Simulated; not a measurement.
# IrCeIn2, r2SCAN: a self-consistent calculation at fixed positions

Program: an electronic-structure code (development build), plane waves with its own PAW datasets. The cell is a known structure type with other elements put in, at an estimated volume. It was generated, and needn't be a real material.

## Input

Lengths are in Å, energies in eV and positions fractional. Keys for the starting density, mixing and convergence are left out.

```yaml
crystal:
  lattice:
    - [0.0, 3.53834586, 3.53834586]
    - [3.53834586, 0.0, 3.53834586]
    - [3.53834586, 3.53834586, 0.0]
  atoms:
    - { symbol: Ir, position: [0.0, 0.0, 0.0] }
    - { symbol: Ce, position: [0.5, 0.5, 0.5] }
    - { symbol: In, position: [0.25, 0.25, 0.25] }
    - { symbol: In, position: [0.75, 0.75, 0.75] }
kpoints:
  mp_grid: { grid: [5, 5, 5], shift: [0.0, 0.0, 0.0] }
magnetization:
  spin_polarized: false
scf:
  occupations: { method: fermi_dirac }
  lower_state_search: standard
hamiltonian:
  pseudopotentials: { kind: paw }
  xc: r2scan
basis:
  ecutwfc: 500
```

## Result

- Free energy: -29763.3248 eV per cell, -7440.8312 eV per atom (its zero depends on the PAW datasets)
- Energy extrapolated to zero smearing: -29763.2517 eV per cell
- Valence electrons: 55
- k-points at the start of the run: 10
- Spin: not polarised

Electrons near each atom are the smooth valence density's integral over a sphere (radii in Å: Ir 1.40, Ce 1.40, In 1.40). The spheres may overlap, only waves up to 11 Å⁻¹ are summed, and the values aren't ionic charges.

| Atom | Electrons |
|---|---|
| Ir 1 | 15.68 |
| Ce 2 | 9.40 |
| In 3 | 11.56 |
| In 4 | 11.56 |

Long-wave Fourier components of the smooth valence density, as the integral over the cell of the density times exp(-iG·r), in electrons:

| h k l | d, Å | Re | Im |
|---|---|---|---|
| 0 0 1 | 4.086 | 5.86 | 0.00 |
| 0 1 0 | 4.086 | 5.86 | 0.00 |
| 1 0 0 | 4.086 | 5.86 | 0.00 |
| 1 1 1 | 4.086 | 5.86 | 0.00 |
| 0 1 1 | 3.538 | 0.08 | 0.00 |
| 1 0 1 | 3.538 | 0.08 | 0.00 |
| 1 1 0 | 3.538 | 0.08 | 0.00 |
| 0 1 -1 | 2.502 | 23.7 | 0.00 |
| 1 0 -1 | 2.502 | 23.7 | 0.00 |
| 1 1 2 | 2.502 | 23.7 | 0.00 |
| 1 2 1 | 2.502 | 23.7 | 0.00 |
| 1 -1 0 | 2.502 | 23.7 | 0.00 |
| 2 1 1 | 2.502 | 23.7 | 0.00 |
| 0 1 2 | 2.134 | 4.29 | 0.00 |

This state isn't known to be the ground state. Spin polarisation was switched off, and a magnetic state may lie much lower.
